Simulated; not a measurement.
# Cl8Hf4Cu2K2, PBE: a self-consistent calculation at fixed positions

Program: an electronic-structure code (development build), plane waves with its own PAW datasets. The cell is a known structure type with other elements put in, then strained and with its atoms displaced. It was generated, and needn't be a real material.

## Input

Lengths are in Å, energies in eV and positions fractional. Keys for the starting density, mixing and convergence are left out.

```yaml
crystal:
  lattice:
    - [4.265672, -0.10645, 0.021981]
    - [2.312919, -6.985919, -0.147589]
    - [-0.075566, -0.322264, -13.068559]
  atoms:
    - { symbol: Cl, position: [0.252482, 0.476478, 0.38669] }
    - { symbol: Cl, position: [0.743045, 0.53035, 0.892173] }
    - { symbol: Cl, position: [0.743251, 0.536783, 0.610218] }
    - { symbol: Cl, position: [0.257806, 0.478508, 0.118652] }
    - { symbol: Hf, position: [0.37808, 0.268295, 0.933708] }
    - { symbol: Hf, position: [0.628363, 0.742728, 0.439538] }
    - { symbol: Hf, position: [0.629633, 0.727004, 0.062281] }
    - { symbol: Hf, position: [0.378322, 0.257617, 0.562671] }
    - { symbol: Cl, position: [0.437723, 0.138965, 0.744899] }
    - { symbol: Cl, position: [0.561495, 0.855593, 0.250658] }
    - { symbol: Cl, position: [0.997969, 0.000363, 0.000449] }
    - { symbol: Cl, position: [0.023594, 0.996725, 0.503648] }
    - { symbol: Cu, position: [0.84915, 0.323851, 0.749605] }
    - { symbol: Cu, position: [0.173539, 0.682376, 0.247577] }
    - { symbol: K, position: [0.103265, 0.781197, 0.749492] }
    - { symbol: K, position: [0.882012, 0.218109, 0.248855] }
kpoints:
  mp_grid: { grid: [5, 3, 2], shift: [0.0, 0.0, 0.5] }
magnetization:
  spin_polarized: false
scf:
  occupations: { method: fermi_dirac }
  lower_state_search: "off"
hamiltonian:
  pseudopotentials: { kind: paw }
  xc: pbe
basis:
  ecutwfc: 420
```

## Result

- Free energy: -87850.7045 eV per cell, -5490.6690 eV per atom (its zero depends on the PAW datasets)
- Energy extrapolated to zero smearing: -87850.4268 eV per cell
- Valence electrons: 216
- k-points at the start of the run: 15
- Spin: not polarised

Electrons near each atom are the smooth valence density's integral over a sphere (radii in Å: Cl 1.28, Hf 1.40, Cu 1.40, K 1.40). The spheres may overlap, only waves up to 11 Å⁻¹ are summed, and the values aren't ionic charges.

| Atom | Electrons |
|---|---|
| Cl 1 | 6.29 |
| Cl 2 | 6.29 |
| Cl 3 | 6.30 |
| Cl 4 | 6.29 |
| Hf 5 | 23.77 |
| Hf 6 | 23.81 |
| Hf 7 | 23.80 |
| Hf 8 | 23.80 |
| Cl 9 | 6.34 |
| Cl 10 | 6.33 |
| Cl 11 | 6.18 |
| Cl 12 | 6.18 |
| Cu 13 | 18.53 |
| Cu 14 | 18.66 |
| K 15 | 7.83 |
| K 16 | 7.83 |

Long-wave Fourier components of the smooth valence density, as its integral over the cell times exp(-iG·r), in electrons:

| h k l | d, Å | Re | Im |
|---|---|---|---|
| 0 0 1 | 13.057 | -0.39 | 0.62 |
| 0 1 0 | 6.920 | -24.7 | 1.28 |
| 0 0 2 | 6.529 | 18.9 | -1.15 |
| 0 1 1 | 6.239 | 55.6 | 0.38 |
| 0 1 -1 | 5.997 | -62.7 | -0.12 |
| 0 1 2 | 4.867 | 8.53 | 1.36 |
| 0 1 -2 | 4.639 | 6.23 | 0.93 |
| 0 0 3 | 4.352 | -2.41 | 1.86 |
| 1 1 0 | 4.133 | -26.7 | -0.96 |
| 1 0 0 | 4.015 | -30.7 | -0.11 |
| 1 1 1 | 3.942 | 6.10 | -3.03 |
| 1 1 -1 | 3.938 | 0.01 | 3.40 |
| 1 0 -1 | 3.866 | 6.62 | -0.47 |
| 1 0 1 | 3.810 | -5.59 | 2.23 |

This state isn't known to be the ground state.
